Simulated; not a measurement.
# Fe4Ti4O12, PBE +U: a self-consistent calculation at fixed positions

Program: an electronic-structure code (development build), plane waves with its own PAW datasets. The cell matches entry 9010912 of the Crystallography Open Database, at 0.985 times its volume per atom.

## Input

Lengths are in Å, energies in eV and positions fractional. Keys for the starting density, mixing and convergence are left out.

```yaml
crystal:
  lattice:
    - [0.0, 2.92311764, 9.34762397]
    - [5.06298122, 0.0, 0.0]
    - [0.0, -2.92311764, 4.67381199]
  atoms:
    - { symbol: Fe, position: [0.35543, 0.0, 0.35543], spin: 4.0 }
    - { symbol: Fe, position: [0.85543, 0.5, 0.35543], spin: -4.0 }
    - { symbol: Fe, position: [0.14457, 0.5, 0.64457], spin: 4.0 }
    - { symbol: Fe, position: [0.64457, 0.0, 0.64457], spin: -4.0 }
    - { symbol: Ti, position: [0.14643, 0.0, 0.14643], spin: 1.0 }
    - { symbol: Ti, position: [0.64643, 0.5, 0.14643], spin: -1.0 }
    - { symbol: Ti, position: [0.35357, 0.5, 0.85357], spin: 1.0 }
    - { symbol: Ti, position: [0.85357, 0.0, 0.85357], spin: -1.0 }
    - { symbol: O, position: [0.256735, 0.305415, 0.22147], spin: 0.0 }
    - { symbol: O, position: [0.756735, 0.805415, 0.22147], spin: 0.0 }
    - { symbol: O, position: [0.39181, 0.82966, 0.95132], spin: 0.0 }
    - { symbol: O, position: [0.89181, 0.32966, 0.95132], spin: 0.0 }
    - { symbol: O, position: [0.086395, 0.864925, 0.56215], spin: 0.0 }
    - { symbol: O, position: [0.586395, 0.364925, 0.56215], spin: 0.0 }
    - { symbol: O, position: [0.243265, 0.194585, 0.77853], spin: 0.0 }
    - { symbol: O, position: [0.743265, 0.694585, 0.77853], spin: 0.0 }
    - { symbol: O, position: [0.10819, 0.67034, 0.04868], spin: 0.0 }
    - { symbol: O, position: [0.60819, 0.17034, 0.04868], spin: 0.0 }
    - { symbol: O, position: [0.413605, 0.635075, 0.43785], spin: 0.0 }
    - { symbol: O, position: [0.913605, 0.135075, 0.43785], spin: 0.0 }
kpoints:
  mp_grid: { grid: [3, 4, 4], shift: [0.0, 0.0, 0.5] }
magnetization:
  spin_polarized: true
scf:
  occupations: { method: fermi_dirac, width: 0.046 }
hamiltonian:
  pseudopotentials: { kind: paw }
  xc: pbe
  hubbard:
    projectors: all-electron-ortho-atomic
    sites:
      - { species: Fe, l: d, u_eff: 4.46 }
      - { species: Ti, l: d, u_eff: 6.34 }
basis:
  ecutwfc: 420
```

## Result

- Free energy: -34718.1306 eV per cell, -1735.9065 eV per atom (its zero depends on the PAW datasets)
- Energy extrapolated to zero smearing: -34718.1306 eV per cell
- Valence electrons: 184
- k-points at the start of the run: 24
- Spin: collinear
- Total spin moment of the cell: about 0.0 μB

Electrons near each atom are the smooth valence density's integral over a sphere (radii in Å: Fe 1.40, Ti 1.40, O 0.95). The spheres may overlap, only waves up to 11 Å⁻¹ are summed, and the values aren't ionic charges. The spin moments are the program's own, from other spheres that don't overlap.

| Atom | Electrons | Spin moment, μB |
|---|---|---|
| Fe 1 | 15.46 | 3.40 |
| Fe 2 | 15.46 | -3.40 |
| Fe 3 | 15.46 | 3.40 |
| Fe 4 | 15.46 | -3.40 |
| Ti 5 | 12.02 | 0.00 |
| Ti 6 | 12.02 | 0.00 |
| Ti 7 | 12.02 | 0.00 |
| Ti 8 | 12.02 | 0.00 |
| O 9 | 5.81 | 0.04 |
| O 10 | 5.81 | -0.04 |
| O 11 | 5.81 | 0.00 |
| O 12 | 5.81 | 0.00 |
| O 13 | 5.81 | 0.04 |
| O 14 | 5.81 | -0.04 |
| O 15 | 5.81 | 0.04 |
| O 16 | 5.81 | -0.04 |
| O 17 | 5.81 | 0.00 |
| O 18 | 5.81 | 0.00 |
| O 19 | 5.81 | 0.04 |
| O 20 | 5.81 | -0.04 |

Long-wave Fourier components of the smooth valence density, as its integral over the cell times exp(-iG·r), in electrons:

| h k l | d, Å | Re | Im |
|---|---|---|---|
| 2 0 1 | 4.674 | 9.13 | 0.00 |
| 0 0 1 | 4.185 | -6.55 | 0.00 |
| 1 1 0 | 4.185 | -6.61 | 0.00 |
| 1 -1 0 | 4.185 | -6.56 | 0.00 |
| 2 0 0 | 3.717 | -27.3 | 0.00 |
| 1 1 1 | 3.717 | -27.4 | 0.00 |
| 1 -1 1 | 3.717 | -27.3 | 0.00 |
| 2 0 2 | 2.738 | -55.7 | 0.00 |
| 3 1 1 | 2.738 | -56.0 | 0.00 |
| 3 -1 1 | 2.738 | -55.5 | 0.00 |
| 1 1 -1 | 2.531 | 42.2 | 0.00 |
| 1 -1 -1 | 2.531 | 42.2 | 0.00 |
| 0 2 0 | 2.531 | 42.4 | 0.00 |
| 4 0 1 | 2.362 | 1.81 | 0.00 |

This state isn't known to be the ground state.
